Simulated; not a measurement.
# Ba2ScCd3O7Ga, r2SCAN: a self-consistent calculation at fixed positions

Program: an electronic-structure code (development build), plane waves with its own PAW datasets. The cell is a crystal's, with a point defect. It was generated, and needn't be a real material.

## Input

Lengths are in Å, energies in eV and positions fractional. Keys for the starting density, mixing and convergence are left out.

```yaml
crystal:
  lattice:
    - [4.188708, -0.047244, -0.061]
    - [-0.048049, 4.145408, -0.009926]
    - [-0.186462, -0.029832, 12.387261]
  atoms:
    - { symbol: Ba, position: [0.495113, 0.48397, 0.188983] }
    - { symbol: Ba, position: [0.501493, 0.488298, 0.817134] }
    - { symbol: Sc, position: [0.496217, 0.491031, 0.498275] }
    - { symbol: Cd, position: [0.005497, 0.007941, 0.99903] }
    - { symbol: Cd, position: [0.003208, 0.014987, 0.358951] }
    - { symbol: Cd, position: [0.015464, 0.025422, 0.64207] }
    - { symbol: O, position: [0.99483, 0.002864, 0.156815] }
    - { symbol: O, position: [0.99852, 0.008881, 0.839112] }
    - { symbol: O, position: [0.495964, 0.972904, 0.374532] }
    - { symbol: O, position: [0.520418, 0.982677, 0.625698] }
    - { symbol: O, position: [0.995624, 0.488305, 0.378488] }
    - { symbol: O, position: [0.00988, 0.511478, 0.620719] }
    - { symbol: O, position: [0.023052, 0.52178, 0.995206] }
    - { symbol: Ga, position: [0.514512, 0.032856, 0.031528] }
kpoints:
  mp_grid: { grid: [4, 4, 2], shift: [0.5, 0.5, 0.5] }
magnetization:
  spin_polarized: false
scf:
  occupations: { method: fermi_dirac }
  lower_state_search: "off"
hamiltonian:
  pseudopotentials: { kind: paw }
  xc: r2scan
total_charge: -1
basis:
  ecutwfc: 500
```

## Result

- Free energy: -46631.7228 eV per cell, -3330.8373 eV per atom (its zero depends on the PAW datasets)
- Energy extrapolated to zero smearing: -46631.6882 eV per cell
- Valence electrons: 147
- k-points at the start of the run: 16
- Spin: not polarised

Electrons near each atom are the smooth valence density's integral over a sphere (radii in Å: Ba 1.40, Sc 1.40, Cd 1.40, O 0.95, Ga 1.40). The spheres may overlap, only waves up to 11 Å⁻¹ are summed, and the values aren't ionic charges.

| Atom | Electrons |
|---|---|
| Ba 1 | 7.45 |
| Ba 2 | 7.37 |
| Sc 3 | 9.08 |
| Cd 4 | 20.01 |
| Cd 5 | 19.18 |
| Cd 6 | 19.14 |
| O 7 | 5.68 |
| O 8 | 5.68 |
| O 9 | 5.67 |
| O 10 | 5.66 |
| O 11 | 5.70 |
| O 12 | 5.68 |
| O 13 | 5.67 |
| Ga 14 | 12.82 |

Long-wave Fourier components of the smooth valence density, as its integral over the cell times exp(-iG·r), in electrons:

| h k l | d, Å | Re | Im |
|---|---|---|---|
| 0 0 1 | 12.383 | -0.45 | -2.27 |
| 0 0 2 | 6.192 | 21.7 | -3.44 |
| 1 0 0 | 4.186 | 34.7 | -1.96 |
| 0 1 0 | 4.145 | 44.5 | -6.54 |
| 0 0 3 | 4.128 | 44.4 | -5.39 |
| 1 0 -1 | 4.002 | -0.88 | -1.81 |
| 0 1 -1 | 3.937 | 10.0 | 0.95 |
| 1 0 1 | 3.931 | 0.76 | 3.37 |
| 0 1 1 | 3.924 | 10.3 | -2.65 |
| 1 0 -2 | 3.517 | 0.49 | -4.14 |
| 0 1 -2 | 3.453 | 8.04 | 3.32 |
| 0 1 2 | 3.436 | 5.62 | -5.04 |
| 1 0 2 | 3.421 | -0.52 | 3.62 |
| 0 0 4 | 3.096 | -19.0 | -5.51 |

This state isn't known to be the ground state.
